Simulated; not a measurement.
# Cr4S8Cd2, PBEsol: a self-consistent calculation at fixed positions

Program: an electronic-structure code (development build), plane waves with its own PAW datasets. The cell is a slab in vacuum. It was generated, and needn't be a real material.

## Input

Lengths are in Å, energies in eV and positions fractional. Keys for the starting density, mixing and convergence are left out.

```yaml
crystal:
  lattice:
    - [7.057663, 0.0, 0.0]
    - [3.566367, -6.168093, 0.0]
    - [0.0, 0.0, 21.99625296]
  atoms:
    - { symbol: Cr, position: [0.768593, 0.806059, 0.48174825] }
    - { symbol: Cr, position: [0.748541, 0.294316, 0.48737452] }
    - { symbol: Cr, position: [0.947045, 0.953101, 0.61357055] }
    - { symbol: Cr, position: [0.255935, 0.775256, 0.49462013] }
    - { symbol: S, position: [0.470256, 0.474594, 0.42500971] }
    - { symbol: S, position: [0.116554, 0.613563, 0.54519498] }
    - { symbol: S, position: [0.605105, 0.578527, 0.54551432] }
    - { symbol: S, position: [0.642948, 0.083285, 0.54682636] }
    - { symbol: S, position: [0.474507, 0.905104, 0.41969428] }
    - { symbol: S, position: [0.047751, 0.120088, 0.54563469] }
    - { symbol: S, position: [0.908894, 0.444404, 0.42464293] }
    - { symbol: S, position: [0.921971, 0.946294, 0.43129731] }
    - { symbol: Cd, position: [0.246916, 0.307391, 0.57354584] }
    - { symbol: Cd, position: [0.26553, 0.274538, 0.38642945] }
kpoints:
  mp_grid: { grid: [3, 3, 1], shift: [0.0, 0.5, 0.0] }
magnetization:
  spin_polarized: false
scf:
  occupations: { method: fermi_dirac }
  lower_state_search: "off"
hamiltonian:
  pseudopotentials: { kind: paw }
  xc: pbesol
efield:
  axis: 3
  dipole_correction: true
basis:
  ecutwfc: 420
```

## Result

- Free energy: -36841.0522 eV per cell, -2631.5037 eV per atom (its zero depends on the PAW datasets)
- Energy extrapolated to zero smearing: -36840.6396 eV per cell
- Valence electrons: 144
- k-points at the start of the run: 5
- Spin: not polarised

Electrons near each atom are the smooth valence density's integral over a sphere (radii in Å: Cr 1.40, S 1.32, Cd 1.40). The spheres may overlap, only waves up to 11 Å⁻¹ are summed, and the values aren't ionic charges.

| Atom | Electrons |
|---|---|
| Cr 1 | 13.68 |
| Cr 2 | 13.97 |
| Cr 3 | 13.15 |
| Cr 4 | 13.51 |
| S 5 | 5.31 |
| S 6 | 5.90 |
| S 7 | 5.33 |
| S 8 | 5.49 |
| S 9 | 5.28 |
| S 10 | 5.55 |
| S 11 | 5.33 |
| S 12 | 5.39 |
| Cd 13 | 19.21 |
| Cd 14 | 18.81 |

Long-wave Fourier components of the smooth valence density, as its integral over the cell times exp(-iG·r), in electrons:

| h k l | d, Å | Re | Im |
|---|---|---|---|
| 0 0 1 | 21.996 | -128 | -2.29 |
| 0 0 2 | 10.998 | 88.6 | 2.49 |
| 0 0 3 | 7.332 | -41.1 | 0.06 |
| 0 1 0 | 6.168 | 4.58 | -16.9 |
| 1 1 0 | 6.142 | -6.33 | 16.4 |
| 1 0 0 | 6.110 | 11.3 | -13.6 |
| 0 1 1 | 5.939 | -7.67 | 18.7 |
| 0 1 -1 | 5.939 | 1.41 | 5.25 |
| 1 1 1 | 5.916 | -2.61 | -2.55 |
| 1 1 -1 | 5.916 | 8.58 | -23.7 |
| 1 0 1 | 5.887 | -12.5 | 18.8 |
| 1 0 -1 | 5.887 | -5.58 | -0.97 |
| 0 0 4 | 5.499 | 3.23 | -3.97 |
| 0 1 2 | 5.380 | 3.97 | -8.65 |

This state isn't known to be the ground state.
